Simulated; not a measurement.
# Al2Si8Na2, a composed functional: a self-consistent calculation at fixed positions

Program: an electronic-structure code (development build), plane waves with its own PAW datasets. The cell is a known structure type with other elements put in, at an estimated volume. It was generated, and needn't be a real material.

## Input

Lengths are in Å, energies in eV and positions fractional. Keys for the starting density, mixing and convergence are left out.

```yaml
crystal:
  lattice:
    - [0.0, 5.834973, 0.0]
    - [5.834973, 0.0, 0.0]
    - [2.917486, 2.917486, -6.472259]
  atoms:
    - { symbol: Al, position: [0.875, 0.625, 0.75] }
    - { symbol: Al, position: [0.125, 0.375, 0.25] }
    - { symbol: Si, position: [0.6526, 0.3104, 0.9116] }
    - { symbol: Si, position: [0.8104, 0.4358, 0.4116] }
    - { symbol: Si, position: [0.9358, 0.778, 0.9116] }
    - { symbol: Si, position: [0.278, 0.1526, 0.4116] }
    - { symbol: Si, position: [0.3474, 0.6896, 0.0884] }
    - { symbol: Si, position: [0.1896, 0.5642, 0.5884] }
    - { symbol: Si, position: [0.0642, 0.222, 0.0884] }
    - { symbol: Si, position: [0.722, 0.8474, 0.5884] }
    - { symbol: Na, position: [0.375, 0.125, 0.75] }
    - { symbol: Na, position: [0.625, 0.875, 0.25] }
kpoints:
  mp_grid: { grid: [4, 4, 3], shift: [0.5, 0.5, 0.5] }
magnetization:
  spin_polarized: false
scf:
  occupations: { method: fermi_dirac }
  lower_state_search: "off"
hamiltonian:
  pseudopotentials: { kind: paw }
  xc: { exchange: r2scan, correlation: pbe }
basis:
  ecutwfc: 500
```

## Result

- Free energy: -9140.6018 eV per cell, -761.7168 eV per atom (its zero depends on the PAW datasets)
- Energy extrapolated to zero smearing: -9140.4904 eV per cell
- Valence electrons: 56
- k-points at the start of the run: 24
- Spin: not polarised

Electrons near each atom are the smooth valence density's integral over a sphere (radii in Å: Al 1.40, Si 1.40, Na 1.40). The spheres may overlap, only waves up to 11 Å⁻¹ are summed, and the values aren't ionic charges.

| Atom | Electrons |
|---|---|
| Al 1 | 4.22 |
| Al 2 | 4.22 |
| Si 3 | 3.28 |
| Si 4 | 3.28 |
| Si 5 | 3.28 |
| Si 6 | 3.28 |
| Si 7 | 3.28 |
| Si 8 | 3.28 |
| Si 9 | 3.28 |
| Si 10 | 3.28 |
| Na 11 | 8.54 |
| Na 12 | 8.54 |

Long-wave Fourier components of the smooth valence density, as its integral over the cell times exp(-iG·r), in electrons:

| h k l | d, Å | Re | Im |
|---|---|---|---|
| 0 1 0 | 5.319 | 5.65 | 0.00 |
| 0 1 1 | 5.319 | 5.64 | 0.00 |
| 1 0 0 | 5.319 | -5.63 | 0.00 |
| 1 0 1 | 5.319 | 5.63 | 0.00 |
| 1 1 2 | 3.479 | 16.6 | 0.00 |
| 1 1 0 | 3.479 | -16.6 | 0.00 |
| 1 -1 1 | 3.479 | 16.5 | 0.00 |
| 1 -1 -1 | 3.479 | -16.6 | 0.00 |
| 0 1 2 | 3.469 | -6.09 | 0.00 |
| 0 1 -1 | 3.469 | -6.08 | 0.00 |
| 1 0 2 | 3.469 | 6.08 | 0.00 |
| 1 0 -1 | 3.469 | -6.07 | 0.00 |
| 0 0 2 | 3.236 | -11.0 | 0.00 |
| 0 2 1 | 2.917 | 10.0 | 0.00 |

This state isn't known to be the ground state.
